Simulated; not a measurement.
# Au4Cr4S8, a composed functional: a self-consistent calculation at fixed positions

Program: an electronic-structure code (development build), plane waves with its own PAW datasets. The cell is disordered. It was generated, and needn't be a real material.

## Input

Lengths are in Å, energies in eV and positions fractional. Keys for the starting density, mixing and convergence are left out.

```yaml
crystal:
  lattice:
    - [6.712884, -0.004689, 1.138073]
    - [0.07747, 7.618993, -0.048166]
    - [0.804815, 0.927514, 6.599348]
  atoms:
    - { symbol: Au, position: [0.289595, 0.702795, 0.76739] }
    - { symbol: Au, position: [0.575083, 0.182669, 0.581796] }
    - { symbol: Au, position: [0.997086, 0.006168, 0.195427] }
    - { symbol: Au, position: [0.956651, 0.73263, 0.561602] }
    - { symbol: Cr, position: [0.563658, 0.622085, 0.366537] }
    - { symbol: Cr, position: [0.627621, 0.551568, 0.921383] }
    - { symbol: Cr, position: [0.197612, 0.388054, 0.582596] }
    - { symbol: Cr, position: [0.354303, 0.968748, 0.367902] }
    - { symbol: S, position: [0.926003, 0.691698, 0.065622] }
    - { symbol: S, position: [0.894394, 0.419429, 0.385905] }
    - { symbol: S, position: [0.157843, 0.041864, 0.768702] }
    - { symbol: S, position: [0.385341, 0.191366, 0.998613] }
    - { symbol: S, position: [0.688091, 0.917653, 0.845525] }
    - { symbol: S, position: [0.714163, 0.2524, 0.15237] }
    - { symbol: S, position: [0.083195, 0.391064, 0.010617] }
    - { symbol: S, position: [0.242718, 0.680374, 0.192507] }
kpoints:
  mp_grid: { grid: [3, 3, 3], shift: [0.5, 0.0, 0.5] }
magnetization:
  spin_polarized: false
scf:
  occupations: { method: fermi_dirac }
  lower_state_search: "off"
hamiltonian:
  pseudopotentials: { kind: paw }
  xc: { exchange: r2scan, correlation: pbe }
basis:
  ecutwfc: 500
```

## Result

- Free energy: -73403.1657 eV per cell, -4587.6979 eV per atom (its zero depends on the PAW datasets)
- Energy extrapolated to zero smearing: -73402.8212 eV per cell
- Valence electrons: 180
- k-points at the start of the run: 14
- Spin: not polarised

Electrons near each atom are the smooth valence density's integral over a sphere (radii in Å: Au 1.40, Cr 1.40, S 1.32). The spheres may overlap, only waves up to 11 Å⁻¹ are summed, and the values aren't ionic charges.

| Atom | Electrons |
|---|---|
| Au 1 | 17.74 |
| Au 2 | 17.65 |
| Au 3 | 17.68 |
| Au 4 | 17.68 |
| Cr 5 | 12.70 |
| Cr 6 | 12.65 |
| Cr 7 | 12.67 |
| Cr 8 | 12.67 |
| S 9 | 5.21 |
| S 10 | 5.17 |
| S 11 | 5.11 |
| S 12 | 5.08 |
| S 13 | 5.03 |
| S 14 | 5.10 |
| S 15 | 5.14 |
| S 16 | 5.17 |

Long-wave Fourier components of the smooth valence density, as its integral over the cell times exp(-iG·r), in electrons:

| h k l | d, Å | Re | Im |
|---|---|---|---|
| 0 1 0 | 7.548 | -2.31 | 19.7 |
| 1 0 0 | 6.528 | -0.98 | -11.9 |
| 0 0 1 | 6.379 | -20.8 | 4.06 |
| 1 0 1 | 5.391 | 15.8 | -5.20 |
| 0 1 1 | 5.237 | -6.91 | -15.4 |
| 1 -1 0 | 5.015 | 0.98 | -17.2 |
| 1 1 0 | 4.864 | 13.7 | 6.48 |
| 1 1 1 | 4.586 | -7.30 | -26.6 |
| 0 1 -1 | 4.574 | 3.13 | 16.8 |
| 1 -1 1 | 4.212 | 11.9 | -3.50 |
| 1 0 -1 | 4.027 | -4.96 | 15.7 |
| 0 2 0 | 3.774 | -3.61 | -24.3 |
| 1 -1 -1 | 3.719 | 18.1 | 22.7 |
| 0 2 1 | 3.462 | 19.1 | -28.7 |

This state isn't known to be the ground state.
